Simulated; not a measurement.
# CoO2HNi, PBE with spin-orbit coupling: a self-consistent calculation at fixed positions

Program: an electronic-structure code (development build), plane waves with its own PAW datasets. The cell is a crystal's, with a point defect. It was generated, and needn't be a real material.

## Input

Lengths are in Å, energies in eV and positions fractional. Keys for the starting density, mixing and convergence are left out.

```yaml
crystal:
  lattice:
    - [3.278056, -0.018211, -0.047828]
    - [-1.654799, 2.769278, 0.03083]
    - [-1.717819, 0.941438, 4.685405]
  atoms:
    - { symbol: Co, position: [0.02096, 0.005427, 0.030109], spin: 3, spin_axis: [0.44568, 0.3903, 0.80563] }
    - { symbol: O, position: [0.374747, 0.532056, 0.235839] }
    - { symbol: O, position: [0.644799, 0.390723, 0.798746] }
    - { symbol: H, position: [0.49692, 0.490233, 0.495874] }
    - { symbol: Ni, position: [0.887563, 0.37437, 0.464657], spin: 2, spin_axis: [0.44568, 0.3903, 0.80563] }
kpoints:
  mp_grid: { grid: [7, 7, 4], shift: [0.0, 0.0, 0.0] }
magnetization:
  noncollinear: true
  spin_orbit: true
scf:
  occupations: { method: fermi_dirac }
hamiltonian:
  pseudopotentials: { kind: paw_fr }
  xc: pbe
basis:
  ecutwfc: 420
```

## Result

- Free energy: -12112.4974 eV per cell, -2422.4995 eV per atom (its zero depends on the PAW datasets)
- Energy extrapolated to zero smearing: -12112.4200 eV per cell
- Valence electrons: 48
- k-points at the start of the run: 196
- Spin: spinor wavefunctions
- Total spin moment of the cell: about (1.8, 0.1, 2.0) μB

Electrons near each atom are the smooth valence density's integral over a sphere (radii in Å: Co 1.39, O 0.95, H 0.66, Ni 1.38). The spheres may overlap, only waves up to 11 Å⁻¹ are summed, and the values aren't ionic charges. The spin moments are the program's own, under a smooth weight round each atom that overlaps its neighbours', so an atom can show some of a neighbour's spin and they needn't add up to the total.

| Atom | Electrons | Spin moment (x, y, z), μB |
|---|---|---|
| Co 1 | 16.77 | 0.94, 0.00, 1.94 |
| O 2 | 5.80 | 0.20, 0.01, 0.20 |
| O 3 | 5.62 | 0.17, 0.01, 0.17 |
| H 4 | 0.80 | 0.21, 0.02, 0.00 |
| Ni 5 | 18.03 | 0.62, 0.07, -0.18 |

Long-wave Fourier components of the smooth valence density, as the integral over the cell of the density times exp(-iG·r), in electrons:

| h k l | d, Å | Re | Im |
|---|---|---|---|
| 0 0 1 | 4.658 | 0.35 | -6.44 |
| 1 -1 -1 | 2.791 | 16.7 | -1.32 |
| 1 0 0 | 2.737 | 15.7 | 7.20 |
| 0 1 0 | 2.705 | -4.90 | -11.3 |
| 1 0 -1 | 2.624 | 5.69 | -4.99 |
| 1 -1 0 | 2.598 | 1.45 | -0.83 |
| 0 1 1 | 2.571 | 20.2 | 8.32 |
| 0 0 2 | 2.329 | 14.6 | 2.58 |
| 1 -1 -2 | 2.231 | -3.78 | 9.03 |
| 1 0 1 | 2.162 | -2.27 | -11.3 |
| 0 1 -1 | 2.160 | 16.2 | 6.19 |
| 1 0 -2 | 2.003 | 24.5 | 5.96 |
| 0 1 2 | 1.968 | 10.7 | -13.5 |
| 1 -1 1 | 1.961 | 24.4 | -3.50 |

This state isn't known to be the ground state.
